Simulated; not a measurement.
# F4GeRh3LaB, a composed functional: a self-consistent calculation at fixed positions

Program: an electronic-structure code (development build), plane waves with its own PAW datasets. The cell is a stack of two films. It was generated, and needn't be a real material.

## Input

Lengths are in Å, energies in eV and positions fractional. Keys for the starting density, mixing and convergence are left out.

```yaml
crystal:
  lattice:
    - [4.522385, -0.03076, 0.001409]
    - [0.766494, 4.511382, -0.041186]
    - [0.002681, -0.081309, 8.334392]
  atoms:
    - { symbol: F, position: [0.557132, 0.757165, 0.403759] }
    - { symbol: F, position: [0.15696, 0.428785, 0.413089] }
    - { symbol: F, position: [0.690835, 0.261375, 0.227064] }
    - { symbol: F, position: [0.178255, 0.746568, 0.09395] }
    - { symbol: Ge, position: [0.506586, 0.410768, 0.402905] }
    - { symbol: Rh, position: [0.718329, 0.804179, 0.84457] }
    - { symbol: Rh, position: [0.69858, 0.312296, 0.617387] }
    - { symbol: Rh, position: [0.213621, 0.291371, 0.831248] }
    - { symbol: La, position: [0.183528, 0.805462, 0.606057] }
    - { symbol: B, position: [0.711317, 0.326306, 0.836984] }
kpoints:
  mp_grid: { grid: [4, 4, 2], shift: [0.5, 0.5, 0.5] }
magnetization:
  spin_polarized: false
scf:
  occupations: { method: fermi_dirac, width: 0.0169 }
  lower_state_search: "off"
hamiltonian:
  pseudopotentials: { kind: paw }
  xc: { exchange: { rpbe: 0.77, slater: 0.23 }, correlation: lda }
basis:
  ecutwfc: 420
```

## Result

- Free energy: -33240.6671 eV per cell, -3324.0667 eV per atom (its zero depends on the PAW datasets)
- Energy extrapolated to zero smearing: -33240.6616 eV per cell
- Valence electrons: 107
- k-points at the start of the run: 16
- Spin: not polarised

Electrons near each atom are the smooth valence density's integral over a sphere (radii in Å: F 0.96, Ge 1.40, Rh 1.40, La 1.40, B 1.15). The spheres may overlap, only waves up to 11 Å⁻¹ are summed, and the values aren't ionic charges.

| Atom | Electrons |
|---|---|
| F 1 | 6.89 |
| F 2 | 6.95 |
| F 3 | 6.71 |
| F 4 | 6.56 |
| Ge 5 | 16.55 |
| Rh 6 | 16.07 |
| Rh 7 | 17.07 |
| Rh 8 | 16.13 |
| La 9 | 8.43 |
| B 10 | 3.11 |

Long-wave Fourier components of the smooth valence density, as its integral over the cell times exp(-iG·r), in electrons:

| h k l | d, Å | Re | Im |
|---|---|---|---|
| 0 0 1 | 8.333 | -16.3 | 20.4 |
| 0 1 0 | 4.516 | -18.4 | -11.0 |
| 1 0 0 | 4.464 | -15.1 | 6.61 |
| 0 0 2 | 4.167 | -5.04 | 19.4 |
| 0 1 -1 | 4.002 | 11.3 | 4.54 |
| 1 0 1 | 3.941 | 9.23 | 2.30 |
| 0 1 1 | 3.939 | 17.3 | 17.0 |
| 1 0 -1 | 3.929 | 18.2 | -11.8 |
| 1 1 0 | 3.465 | 7.40 | 8.40 |
| 1 1 -1 | 3.213 | -22.5 | 18.1 |
| 1 1 1 | 3.187 | -15.5 | -15.5 |
| 0 1 -2 | 3.092 | -4.25 | 17.0 |
| 1 0 2 | 3.051 | 1.64 | -18.3 |
| 1 0 -2 | 3.040 | -4.67 | 3.96 |

This state isn't known to be the ground state.
